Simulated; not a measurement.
# Si4Re4La2Ag3N3Mn9, a composed functional: a self-consistent calculation at fixed positions

Program: an electronic-structure code (development build), plane waves with its own PAW datasets. The cell is a stack of two films. It was generated, and needn't be a real material.

## Input

Lengths are in Å, energies in eV and positions fractional. Keys for the starting density, mixing and convergence are left out.

```yaml
crystal:
  lattice:
    - [4.14356, -0.030441, 0.029854]
    - [0.030107, -4.117543, -0.018535]
    - [0.168542, 0.105797, 23.771329]
  atoms:
    - { symbol: Si, position: [0.215118, 0.270145, 0.13611] }
    - { symbol: Si, position: [0.700377, 0.24618, 0.335468] }
    - { symbol: Re, position: [0.718913, 0.753996, 0.266871], spin: 2.0 }
    - { symbol: Re, position: [0.20418, 0.75768, 0.197116], spin: -2.0 }
    - { symbol: Re, position: [0.183154, 0.23087, 0.268483], spin: 2.0 }
    - { symbol: Re, position: [0.698271, 0.238251, 0.194334], spin: -2.0 }
    - { symbol: La, position: [0.72808, 0.74748, 0.079753] }
    - { symbol: La, position: [0.194885, 0.7707, 0.38886] }
    - { symbol: Si, position: [0.215684, 0.255723, 0.033056] }
    - { symbol: Si, position: [0.695247, 0.246881, 0.43384] }
    - { symbol: Ag, position: [0.895594, 0.983324, 0.518552] }
    - { symbol: Ag, position: [0.851193, 0.963177, 0.684269] }
    - { symbol: Ag, position: [0.847983, 0.008693, 0.850641] }
    - { symbol: "N", position: [0.342978, 0.508254, 0.598303] }
    - { symbol: "N", position: [0.346488, 0.503625, 0.769785] }
    - { symbol: "N", position: [0.357124, 0.512221, 0.934628] }
    - { symbol: Mn, position: [0.374532, 0.50968, 0.512444], spin: 4.5 }
    - { symbol: Mn, position: [0.346754, 0.477486, 0.68956], spin: -4.5 }
    - { symbol: Mn, position: [0.371184, 0.503964, 0.855138], spin: 4.5 }
    - { symbol: Mn, position: [0.384943, 0.991206, 0.606712], spin: -4.5 }
    - { symbol: Mn, position: [0.355207, 0.029075, 0.765849], spin: 4.5 }
    - { symbol: Mn, position: [0.371654, 0.995107, 0.936409], spin: -4.5 }
    - { symbol: Mn, position: [0.861161, 0.514294, 0.601625], spin: 4.5 }
    - { symbol: Mn, position: [0.847872, 0.491478, 0.766574], spin: -4.5 }
    - { symbol: Mn, position: [0.864685, 0.500347, 0.933196], spin: 4.5 }
kpoints:
  mp_grid: { grid: [4, 5, 1], shift: [0.0, 0.0, 0.5] }
magnetization:
  spin_polarized: true
scf:
  occupations: { method: fermi_dirac }
hamiltonian:
  pseudopotentials: { kind: paw }
  xc: { exchange: rpw86, correlation: lyp }
total_charge: -1
basis:
  ecutwfc: 420
```

## Result

- Free energy: -118279.3108 eV per cell, -4731.1724 eV per atom (its zero depends on the PAW datasets)
- Energy extrapolated to zero smearing: -118278.9538 eV per cell
- Valence electrons: 306
- k-points at the start of the run: 11
- Spin: collinear

Electrons near each atom are the smooth valence density's integral over a sphere (radii in Å: Si 1.40, Re 1.40, La 1.40, Ag 1.40, N 1.02, Mn 1.40). The spheres may overlap, only waves up to 11 Å⁻¹ are summed, and the values aren't ionic charges. The spin moments are the program's own, from other spheres that don't overlap.

| Atom | Electrons | Spin moment, μB |
|---|---|---|
| Si 1 | 3.95 | 0.00 |
| Si 2 | 3.78 | 0.00 |
| Re 3 | 13.84 | 0.00 |
| Re 4 | 13.93 | 0.00 |
| Re 5 | 13.84 | 0.00 |
| Re 6 | 13.90 | 0.00 |
| La 7 | 8.30 | -0.01 |
| La 8 | 8.32 | 0.02 |
| Si 9 | 3.36 | -0.01 |
| Si 10 | 3.60 | -0.01 |
| Ag 11 | 18.23 | 0.03 |
| Ag 12 | 18.26 | -0.03 |
| Ag 13 | 18.21 | 0.02 |
| N 14 | 4.98 | 0.01 |
| N 15 | 5.08 | 0.01 |
| N 16 | 5.00 | -0.02 |
| Mn 17 | 14.32 | 2.96 |
| Mn 18 | 14.71 | -2.23 |
| Mn 19 | 14.78 | 2.30 |
| Mn 20 | 14.50 | -2.75 |
| Mn 21 | 14.58 | 2.67 |
| Mn 22 | 14.48 | -2.69 |
| Mn 23 | 14.50 | 2.79 |
| Mn 24 | 14.51 | -2.84 |
| Mn 25 | 14.41 | 2.86 |

Long-wave Fourier components of the smooth valence density, as its integral over the cell times exp(-iG·r), in electrons:

| h k l | d, Å | Re | Im |
|---|---|---|---|
| 0 0 1 | 23.769 | -9.89 | 52.5 |
| 0 0 2 | 11.884 | -40.3 | -8.72 |
| 0 0 3 | 7.923 | -24.6 | 54.8 |
| 0 0 4 | 5.942 | 15.6 | 13.1 |
| 0 0 5 | 4.754 | -10.9 | 4.11 |
| 1 0 0 | 4.143 | -0.65 | -0.75 |
| 0 1 0 | 4.117 | -0.37 | 7.36 |
| 1 0 1 | 4.091 | -5.43 | -3.19 |
| 1 0 -1 | 4.072 | -6.15 | 7.98 |
| 0 1 -1 | 4.063 | -6.49 | 1.10 |
| 0 1 1 | 4.051 | -1.96 | -9.71 |
| 0 0 6 | 3.962 | -16.6 | -8.73 |
| 1 0 2 | 3.930 | 4.42 | -1.11 |
| 0 1 -2 | 3.901 | -6.74 | 8.38 |

This state isn't known to be the ground state.
